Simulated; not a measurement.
# Sb4I4Te4, a composed functional: a self-consistent calculation at fixed positions

Program: an electronic-structure code (development build), plane waves with its own PAW datasets. The cell is a crystal's, with a point defect. It was generated, and needn't be a real material.

## Input

Lengths are in Å, energies in eV and positions fractional. Keys for the starting density, mixing and convergence are left out.

```yaml
crystal:
  lattice:
    - [8.936577, -0.050201, -0.277418]
    - [-0.023819, 4.266392, 0.026774]
    - [-0.332085, 0.067548, 10.662586]
  atoms:
    - { symbol: Sb, position: [0.114892, 0.337486, 0.128231] }
    - { symbol: Sb, position: [0.4245, 0.761447, 0.656308] }
    - { symbol: I, position: [0.587792, 0.206995, 0.380113] }
    - { symbol: Sb, position: [0.894184, 0.802438, 0.884895] }
    - { symbol: Te, position: [0.823097, 0.285212, 0.072824] }
    - { symbol: Te, position: [0.6601, 0.688726, 0.52608] }
    - { symbol: Te, position: [0.330708, 0.234982, 0.456251] }
    - { symbol: Te, position: [0.164269, 0.831006, 0.99019] }
    - { symbol: Sb, position: [0.498196, 0.258463, 0.830947] }
    - { symbol: I, position: [0.963042, 0.814103, 0.352765] }
    - { symbol: I, position: [0.026634, 0.156049, 0.6952] }
    - { symbol: I, position: [0.493273, 0.716034, 0.215473] }
kpoints:
  mp_grid: { grid: [2, 4, 2], shift: [0.5, 0.5, 0.0] }
magnetization:
  spin_polarized: false
scf:
  occupations: { method: cold, width: 0.0417 }
  lower_state_search: "off"
hamiltonian:
  pseudopotentials: { kind: paw }
  xc: { exchange: r2scan, correlation: pbe }
basis:
  ecutwfc: 500
```

## Result

- Free energy: -84076.4158 eV per cell, -7006.3680 eV per atom (its zero depends on the PAW datasets)
- Energy extrapolated to zero smearing: -84076.4158 eV per cell
- Valence electrons: 192
- k-points at the start of the run: 8
- Spin: not polarised

Electrons near each atom are the smooth valence density's integral over a sphere (radii in Å: Sb 1.40, I 1.40, Te 1.40). The spheres may overlap, only waves up to 11 Å⁻¹ are summed, and the values aren't ionic charges.

| Atom | Electrons |
|---|---|
| Sb 1 | 13.18 |
| Sb 2 | 13.10 |
| I 3 | 15.28 |
| Sb 4 | 13.00 |
| Te 5 | 14.12 |
| Te 6 | 14.27 |
| Te 7 | 14.19 |
| Te 8 | 14.35 |
| Sb 9 | 12.99 |
| I 10 | 15.06 |
| I 11 | 15.10 |
| I 12 | 15.20 |

Long-wave Fourier components of the smooth valence density, as its integral over the cell times exp(-iG·r), in electrons:

| h k l | d, Å | Re | Im |
|---|---|---|---|
| 0 0 1 | 10.647 | -4.81 | -8.51 |
| 1 0 0 | 8.923 | -4.03 | 1.59 |
| 1 0 -1 | 7.058 | 29.4 | -6.70 |
| 1 0 1 | 6.639 | 37.7 | -1.93 |
| 0 0 2 | 5.323 | 7.57 | 5.54 |
| 1 0 -2 | 4.702 | 18.4 | 8.14 |
| 2 0 0 | 4.462 | 40.4 | -1.07 |
| 1 0 2 | 4.452 | -4.87 | -3.93 |
| 0 1 0 | 4.266 | 10.7 | 0.49 |
| 2 0 -1 | 4.209 | 2.72 | -4.63 |
| 2 0 1 | 4.027 | -19.7 | 5.97 |
| 0 1 1 | 3.977 | -4.06 | 7.99 |
| 0 1 -1 | 3.943 | -3.16 | -11.6 |
| 1 -1 0 | 3.865 | 18.4 | -5.58 |

This state isn't known to be the ground state.
